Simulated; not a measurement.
# Ir2Co4O8, r2SCAN +U: a self-consistent calculation at fixed positions

Program: an electronic-structure code (development build), plane waves with its own PAW datasets. The cell is a known structure type with other elements put in, at an estimated volume. It was generated, and needn't be a real material.

## Input

Lengths are in Å, energies in eV and positions fractional. Keys for the starting density, mixing and convergence are left out.

```yaml
crystal:
  lattice:
    - [0.0, 4.16302629, 4.16302629]
    - [4.16302629, 0.0, 4.16302629]
    - [4.16302629, 4.16302629, 0.0]
  atoms:
    - { symbol: Ir, position: [0.0, 0.0, 0.0] }
    - { symbol: Ir, position: [0.25, 0.25, 0.25] }
    - { symbol: Co, position: [0.625, 0.625, 0.625] }
    - { symbol: Co, position: [0.125, 0.625, 0.625] }
    - { symbol: Co, position: [0.625, 0.625, 0.125] }
    - { symbol: Co, position: [0.625, 0.125, 0.625] }
    - { symbol: O, position: [0.375, 0.375, 0.375] }
    - { symbol: O, position: [0.375, 0.875, 0.875] }
    - { symbol: O, position: [0.375, 0.375, 0.875] }
    - { symbol: O, position: [0.875, 0.375, 0.875] }
    - { symbol: O, position: [0.875, 0.375, 0.375] }
    - { symbol: O, position: [0.875, 0.875, 0.875] }
    - { symbol: O, position: [0.375, 0.875, 0.375] }
    - { symbol: O, position: [0.875, 0.875, 0.375] }
kpoints:
  mp_grid: { grid: [4, 4, 4], shift: [0.0, 0.0, 0.0] }
magnetization:
  spin_polarized: false
scf:
  occupations: { method: fermi_dirac, width: 0.0616 }
  lower_state_search: "off"
hamiltonian:
  pseudopotentials: { kind: paw }
  xc: r2scan
  hubbard:
    projectors: all-electron-ortho-atomic
    sites: [{ species: Co, l: d, u_eff: 4.68 }]
basis:
  ecutwfc: 500
```

## Result

- Free energy: -48946.3417 eV per cell, -3496.1673 eV per atom (its zero depends on the PAW datasets)
- Energy extrapolated to zero smearing: -48946.2798 eV per cell
- Valence electrons: 150
- k-points at the start of the run: 8
- Spin: not polarised

Electrons near each atom are the smooth valence density's integral over a sphere (radii in Å: Ir 1.40, Co 1.39, O 0.95). The spheres may overlap, only waves up to 11 Å⁻¹ are summed, and the values aren't ionic charges.

| Atom | Electrons |
|---|---|
| Ir 1 | 17.29 |
| Ir 2 | 17.29 |
| Co 3 | 16.74 |
| Co 4 | 16.74 |
| Co 5 | 16.74 |
| Co 6 | 16.74 |
| O 7 | 5.81 |
| O 8 | 5.81 |
| O 9 | 5.81 |
| O 10 | 5.81 |
| O 11 | 5.81 |
| O 12 | 5.81 |
| O 13 | 5.81 |
| O 14 | 5.81 |

Eigenvalues of the Hubbard occupation matrices (for one spin):

- Co 3 3d: 0.39 0.39 0.99 0.99 0.99
- Co 4 3d: 0.39 0.39 0.99 0.99 0.99
- Co 5 3d: 0.39 0.39 0.99 0.99 0.99
- Co 6 3d: 0.39 0.39 0.99 0.99 0.99

Long-wave Fourier components of the smooth valence density, as its integral over the cell times exp(-iG·r), in electrons:

| h k l | d, Å | Re | Im |
|---|---|---|---|
| 0 0 1 | 4.807 | -7.58 | 7.58 |
| 0 1 0 | 4.807 | -7.58 | 7.58 |
| 1 0 0 | 4.807 | -7.58 | 7.58 |
| 1 1 1 | 4.807 | -7.58 | -7.58 |
| 0 1 -1 | 2.944 | 19.2 | 0.00 |
| 1 0 -1 | 2.944 | 19.2 | 0.00 |
| 1 1 2 | 2.944 | 19.2 | 0.00 |
| 1 2 1 | 2.944 | 19.2 | 0.00 |
| 1 -1 0 | 2.944 | 19.2 | 0.00 |
| 2 1 1 | 2.944 | 19.2 | 0.00 |
| 0 1 2 | 2.510 | 24.2 | 24.2 |
| 0 2 1 | 2.510 | 24.2 | 24.2 |
| 1 0 2 | 2.510 | 24.2 | 24.2 |
| 1 1 -1 | 2.510 | 24.2 | -24.2 |

This state isn't known to be the ground state.
